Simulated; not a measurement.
# Zn2Na2As2, HSE06: a self-consistent calculation at fixed positions

Program: an electronic-structure code (development build), plane waves with its own PAW datasets. The cell is a known structure type with other elements put in, then strained and with its atoms displaced. It was generated, and needn't be a real material.

## Input

Lengths are in Å, energies in eV and positions fractional. Keys for the starting density, mixing and convergence are left out.

```yaml
crystal:
  lattice:
    - [4.3292, -0.024886, -0.01087]
    - [-0.024886, 4.33664, 0.019721]
    - [-0.018337, 0.033268, 7.289568]
  atoms:
    - { symbol: Zn, position: [0.721585, 0.259141, 0.495932] }
    - { symbol: Zn, position: [0.264639, 0.735275, 0.503439] }
    - { symbol: Na, position: [0.272911, 0.250502, 0.16183] }
    - { symbol: Na, position: [0.72867, 0.763313, 0.829426] }
    - { symbol: As, position: [0.253739, 0.256235, 0.721875] }
    - { symbol: As, position: [0.74994, 0.755591, 0.274427] }
kpoints:
  mp_grid: { grid: [3, 3, 2], shift: [0, 0, 0] }
magnetization:
  spin_polarized: false
scf:
  occupations: { method: fermi_dirac }
hamiltonian:
  pseudopotentials: { kind: paw }
  xc: hse06
basis:
  ecutwfc: 420
```

## Result

The hybrid ran on the mesh above. Its free energy and density were then corrected to a 4×4×3 mesh, by adding the change that a PBE run showed between the two meshes.

- Free energy: -19328.0930 eV per cell, -3221.3488 eV per atom (its zero depends on the PAW datasets)
- Valence electrons: 72
- k-points at the start of the run: 10
- Spin: not polarised

Electrons near each atom are the smooth valence density's integral over a sphere (radii in Å: Zn 1.40, Na 1.40, As 1.40). The spheres may overlap, only waves up to 11 Å⁻¹ are summed, and the values aren't ionic charges.

| Atom | Electrons |
|---|---|
| Zn 1 | 11.07 |
| Zn 2 | 11.07 |
| Na 3 | 8.22 |
| Na 4 | 8.23 |
| As 5 | 14.03 |
| As 6 | 14.01 |

Long-wave Fourier components of the smooth valence density, as the integral over the cell of the density times exp(-iG·r), in electrons:

| h k l | d, Å | Re | Im |
|---|---|---|---|
| 0 0 1 | 7.289 | -18.5 | 0.13 |
| 0 1 0 | 4.336 | -0.93 | -0.05 |
| 1 0 0 | 4.329 | -5.06 | -0.10 |
| 0 1 1 | 3.742 | 11.5 | -0.37 |
| 1 0 -1 | 3.730 | -9.25 | 0.24 |
| 1 0 1 | 3.714 | 12.3 | -0.17 |
| 0 1 -1 | 3.712 | -8.11 | 0.23 |
| 0 0 2 | 3.645 | -10.1 | -0.81 |
| 1 -1 0 | 3.081 | 17.0 | 0.60 |
| 1 1 0 | 3.046 | -16.7 | 2.68 |
| 1 -1 -1 | 2.848 | 21.2 | 0.42 |
| 1 -1 1 | 2.828 | 17.3 | 0.62 |
| 1 1 1 | 2.814 | -18.7 | -1.02 |
| 1 1 -1 | 2.808 | -20.3 | -0.59 |

This state isn't known to be the ground state.
